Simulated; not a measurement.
# Yb8Au4, r2SCAN: a self-consistent calculation at fixed positions

Program: an electronic-structure code (development build), plane waves with its own PAW datasets. The cell is strained, with displaced atoms. It was generated, and needn't be a real material.

## Input

Lengths are in Å, energies in eV and positions fractional. Keys for the starting density, mixing and convergence are left out.

```yaml
crystal:
  lattice:
    - [7.967588, 0.01307, 0.003563]
    - [0.00765, 4.655837, 4.4e-05]
    - [0.004294, 9.1e-05, 9.577918]
  atoms:
    - { symbol: Yb, position: [0.841848, 0.328109, 0.075292] }
    - { symbol: Yb, position: [0.706471, 0.788269, 0.563404] }
    - { symbol: Yb, position: [0.358527, 0.27431, 0.457341] }
    - { symbol: Yb, position: [0.163967, 0.834817, 0.935458] }
    - { symbol: Yb, position: [0.997861, 0.266579, 0.682044] }
    - { symbol: Yb, position: [0.485292, 0.769259, 0.196158] }
    - { symbol: Yb, position: [0.55317, 0.188071, 0.813302] }
    - { symbol: Yb, position: [0.991062, 0.666399, 0.317545] }
    - { symbol: Au, position: [0.196415, 0.216544, 0.118284] }
    - { symbol: Au, position: [0.27197, 0.802487, 0.571955] }
    - { symbol: Au, position: [0.785282, 0.249337, 0.411145] }
    - { symbol: Au, position: [0.745392, 0.783189, 0.87791] }
kpoints:
  mp_grid: { grid: [3, 4, 2], shift: [0.0, 0.0, 0.0] }
magnetization:
  spin_polarized: false
scf:
  occupations: { method: gaussian, width: 0.0895 }
  lower_state_search: standard
hamiltonian:
  pseudopotentials: { kind: paw }
  xc: r2scan
basis:
  ecutwfc: 500
```

## Result

- Free energy: -163105.3573 eV per cell, -13592.1131 eV per atom (its zero depends on the PAW datasets)
- Energy extrapolated to zero smearing: -163105.3336 eV per cell
- Valence electrons: 268
- k-points at the start of the run: 14
- Spin: not polarised

Electrons near each atom are the smooth valence density's integral over a sphere (radii in Å: Yb 1.40, Au 1.40). The spheres may overlap, only waves up to 11 Å⁻¹ are summed, and the values aren't ionic charges.

| Atom | Electrons |
|---|---|
| Yb 1 | 22.06 |
| Yb 2 | 22.13 |
| Yb 3 | 22.15 |
| Yb 4 | 22.11 |
| Yb 5 | 21.97 |
| Yb 6 | 21.92 |
| Yb 7 | 22.12 |
| Yb 8 | 22.05 |
| Au 9 | 17.94 |
| Au 10 | 17.93 |
| Au 11 | 17.98 |
| Au 12 | 17.96 |

Long-wave Fourier components of the smooth valence density, as the integral over the cell of the density times exp(-iG·r), in electrons:

| h k l | d, Å | Re | Im |
|---|---|---|---|
| 0 0 1 | 9.578 | -9.49 | -0.46 |
| 1 0 0 | 7.968 | 11.7 | 11.3 |
| 1 0 1 | 6.128 | -1.98 | -6.26 |
| 1 0 -1 | 6.123 | 20.0 | 4.39 |
| 0 0 2 | 4.789 | 19.2 | -2.35 |
| 0 1 0 | 4.656 | 12.0 | -2.81 |
| 0 1 1 | 4.187 | 14.8 | 25.6 |
| 0 1 -1 | 4.187 | 1.27 | -22.7 |
| 1 0 2 | 4.106 | -11.4 | -14.8 |
| 1 0 -2 | 4.103 | 14.9 | -3.44 |
| 1 1 0 | 4.026 | -16.8 | -20.8 |
| 1 -1 0 | 4.014 | -22.3 | -3.34 |
| 2 0 0 | 3.984 | -17.9 | 3.93 |
| 1 1 1 | 3.712 | 4.15 | -16.4 |

This state isn't known to be the ground state.
